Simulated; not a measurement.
# K2Sb2Al2O7, PBE: a self-consistent calculation at fixed positions

Program: an electronic-structure code (development build), plane waves with its own PAW datasets. The cell is a slab in vacuum. It was generated, and needn't be a real material.

## Input

Lengths are in Å, energies in eV and positions fractional. Keys for the starting density, mixing and convergence are left out.

```yaml
crystal:
  lattice:
    - [5.786655, 0.0, 0.0]
    - [-2.682182, 4.777727, 0.0]
    - [0.0, 0.0, 20.918539]
  atoms:
    - { symbol: K, position: [0.313603, 0.651062, 0.100923] }
    - { symbol: K, position: [0.650667, 0.286367, 0.023851] }
    - { symbol: Sb, position: [0.304194, 0.651673, 0.325462] }
    - { symbol: Sb, position: [0.684961, 0.343886, 0.199713] }
    - { symbol: Al, position: [0.956406, 0.980129, 0.353549] }
    - { symbol: Al, position: [0.967229, 0.970148, 0.173134] }
    - { symbol: O, position: [0.132527, 0.794061, 0.375714] }
    - { symbol: O, position: [0.143334, 0.276066, 0.379617] }
    - { symbol: O, position: [0.629409, 0.823942, 0.376534] }
    - { symbol: O, position: [0.769611, 0.130915, 0.146139] }
    - { symbol: O, position: [0.300792, 0.164653, 0.147619] }
    - { symbol: O, position: [0.802875, 0.650789, 0.144904] }
    - { symbol: O, position: [0.958158, 0.961248, 0.256903] }
kpoints:
  mp_grid: { grid: [4, 4, 1], shift: [0.0, 0.5, 0.0] }
magnetization:
  spin_polarized: false
scf:
  occupations: { method: fermi_dirac }
  lower_state_search: "off"
hamiltonian:
  pseudopotentials: { kind: paw }
  xc: pbe
basis:
  ecutwfc: 420
```

## Result

- Free energy: -21095.0306 eV per cell, -1622.6947 eV per atom (its zero depends on the PAW datasets)
- Energy extrapolated to zero smearing: -21094.9469 eV per cell
- Valence electrons: 96
- k-points at the start of the run: 8
- Spin: not polarised

Electrons near each atom are the smooth valence density's integral over a sphere (radii in Å: K 1.40, Sb 1.40, Al 1.40, O 0.95). The spheres may overlap, only waves up to 11 Å⁻¹ are summed, and the values aren't ionic charges.

| Atom | Electrons |
|---|---|
| K 1 | 7.83 |
| K 2 | 7.80 |
| Sb 3 | 13.47 |
| Sb 4 | 13.61 |
| Al 5 | 4.73 |
| Al 6 | 4.69 |
| O 7 | 5.75 |
| O 8 | 5.76 |
| O 9 | 5.74 |
| O 10 | 5.83 |
| O 11 | 5.69 |
| O 12 | 5.91 |
| O 13 | 5.69 |

Long-wave Fourier components of the smooth valence density, as its integral over the cell times exp(-iG·r), in electrons:

| h k l | d, Å | Re | Im |
|---|---|---|---|
| 0 0 1 | 20.919 | 10.7 | -71.4 |
| 0 0 2 | 10.459 | -21.3 | -5.90 |
| 0 0 3 | 6.973 | 2.69 | -15.3 |
| 0 0 4 | 5.230 | -27.7 | 1.27 |
| 1 0 0 | 5.046 | -2.99 | 2.07 |
| 1 0 1 | 4.905 | -7.35 | 14.6 |
| 1 0 -1 | 4.905 | -8.79 | 15.6 |
| 1 -1 0 | 4.852 | -6.61 | 0.87 |
| 0 1 0 | 4.778 | -4.04 | 0.88 |
| 1 -1 1 | 4.727 | -4.78 | -11.5 |
| 1 -1 -1 | 4.727 | -8.14 | -16.1 |
| 0 1 1 | 4.658 | -1.01 | -13.0 |
| 0 1 -1 | 4.658 | -7.18 | -17.1 |
| 1 0 2 | 4.545 | 14.8 | 4.40 |

This state isn't known to be the ground state.
